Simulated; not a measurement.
# S8Tm4K2Cu2, PBE +U: a self-consistent calculation at fixed positions

Program: an electronic-structure code (development build), plane waves with its own PAW datasets. The cell is a known structure type with other elements put in, then strained and with its atoms displaced. It was generated, and needn't be a real material.

## Input

Lengths are in Å, energies in eV and positions fractional. Keys for the starting density, mixing and convergence are left out.

```yaml
crystal:
  lattice:
    - [3.935406, 0.083693, 0.029481]
    - [1.826235, -6.571073, 0.029284]
    - [-0.102075, 0.02979, -13.894893]
  atoms:
    - { symbol: S, position: [0.220975, 0.484232, 0.405399] }
    - { symbol: S, position: [0.779828, 0.541188, 0.884746] }
    - { symbol: S, position: [0.716098, 0.577826, 0.583329] }
    - { symbol: S, position: [0.219771, 0.457893, 0.119907] }
    - { symbol: Tm, position: [0.348136, 0.23271, 0.934256] }
    - { symbol: Tm, position: [0.641306, 0.791727, 0.432289] }
    - { symbol: Tm, position: [0.614874, 0.712245, 0.065625] }
    - { symbol: Tm, position: [0.386335, 0.261901, 0.552735] }
    - { symbol: S, position: [0.985716, 0.046301, 0.01495] }
    - { symbol: S, position: [0.051252, 0.984435, 0.498895] }
    - { symbol: K, position: [0.152625, 0.802861, 0.759805] }
    - { symbol: K, position: [0.904391, 0.274703, 0.269559] }
    - { symbol: S, position: [0.426727, 0.121127, 0.734643] }
    - { symbol: S, position: [0.560794, 0.868689, 0.270812] }
    - { symbol: Cu, position: [0.854856, 0.401991, 0.724899] }
    - { symbol: Cu, position: [0.194102, 0.67249, 0.23203] }
kpoints:
  mp_grid: { grid: [5, 3, 2], shift: [0.5, 0.0, 0.0] }
magnetization:
  spin_polarized: false
scf:
  occupations: { method: fermi_dirac, width: 0.049 }
hamiltonian:
  pseudopotentials: { kind: paw }
  xc: pbe
  hubbard:
    projectors: all-electron-ortho-atomic
    sites:
      - { species: Cu, l: d, u_eff: 5.03 }
      - { species: Tm, l: f, u_eff: 7.16 }
basis:
  ecutwfc: 420
```

## Result

- Free energy: -75197.4473 eV per cell, -4699.8405 eV per atom (its zero depends on the PAW datasets)
- Energy extrapolated to zero smearing: -75197.4022 eV per cell
- Valence electrons: 196
- k-points at the start of the run: 16
- Spin: not polarised

Electrons near each atom are the smooth valence density's integral over a sphere (radii in Å: S 1.32, Tm 1.40, K 1.40, Cu 1.40). The spheres may overlap, only waves up to 11 Å⁻¹ are summed, and the values aren't ionic charges.

| Atom | Electrons |
|---|---|
| S 1 | 5.39 |
| S 2 | 5.35 |
| S 3 | 5.37 |
| S 4 | 5.52 |
| Tm 5 | 20.77 |
| Tm 6 | 21.11 |
| Tm 7 | 20.70 |
| Tm 8 | 20.81 |
| S 9 | 5.41 |
| S 10 | 5.52 |
| K 11 | 7.89 |
| K 12 | 7.88 |
| S 13 | 5.32 |
| S 14 | 5.52 |
| Cu 15 | 18.44 |
| Cu 16 | 18.80 |

Eigenvalues of the Hubbard occupation matrices (for one spin):

- Tm 5 4f: 0.17 1.00 1.00 1.00 1.00 1.00 1.00
- Tm 6 4f: 0.13 1.00 1.00 1.00 1.00 1.00 1.00
- Tm 7 4f: 0.21 1.00 1.00 1.00 1.00 1.00 1.00
- Tm 8 4f: 0.18 1.00 1.00 1.00 1.00 1.00 1.00
- Cu 15 3d: 0.97 0.98 0.99 0.99 0.99
- Cu 16 3d: 0.96 0.98 0.99 0.99 0.99

Long-wave Fourier components of the smooth valence density, as its integral over the cell times exp(-iG·r), in electrons:

| h k l | d, Å | Re | Im |
|---|---|---|---|
| 0 0 1 | 13.894 | -4.52 | -3.03 |
| 0 0 2 | 6.947 | 14.4 | -4.07 |
| 0 1 0 | 6.608 | -22.8 | 5.17 |
| 0 1 -1 | 5.979 | -49.8 | 3.71 |
| 0 1 1 | 5.957 | 41.2 | -0.01 |
| 0 1 -2 | 4.800 | 16.8 | -22.5 |
| 0 1 2 | 4.777 | 19.6 | 5.93 |
| 0 0 3 | 4.631 | -1.76 | -2.89 |
| 1 0 0 | 3.814 | -22.2 | -5.69 |
| 0 1 -3 | 3.801 | -45.0 | -9.46 |
| 0 1 3 | 3.784 | 44.0 | -7.81 |
| 1 1 0 | 3.726 | -36.2 | -9.95 |
| 1 0 -1 | 3.690 | 6.82 | -10.0 |
| 1 0 1 | 3.666 | -2.77 | -3.74 |

This state isn't known to be the ground state.
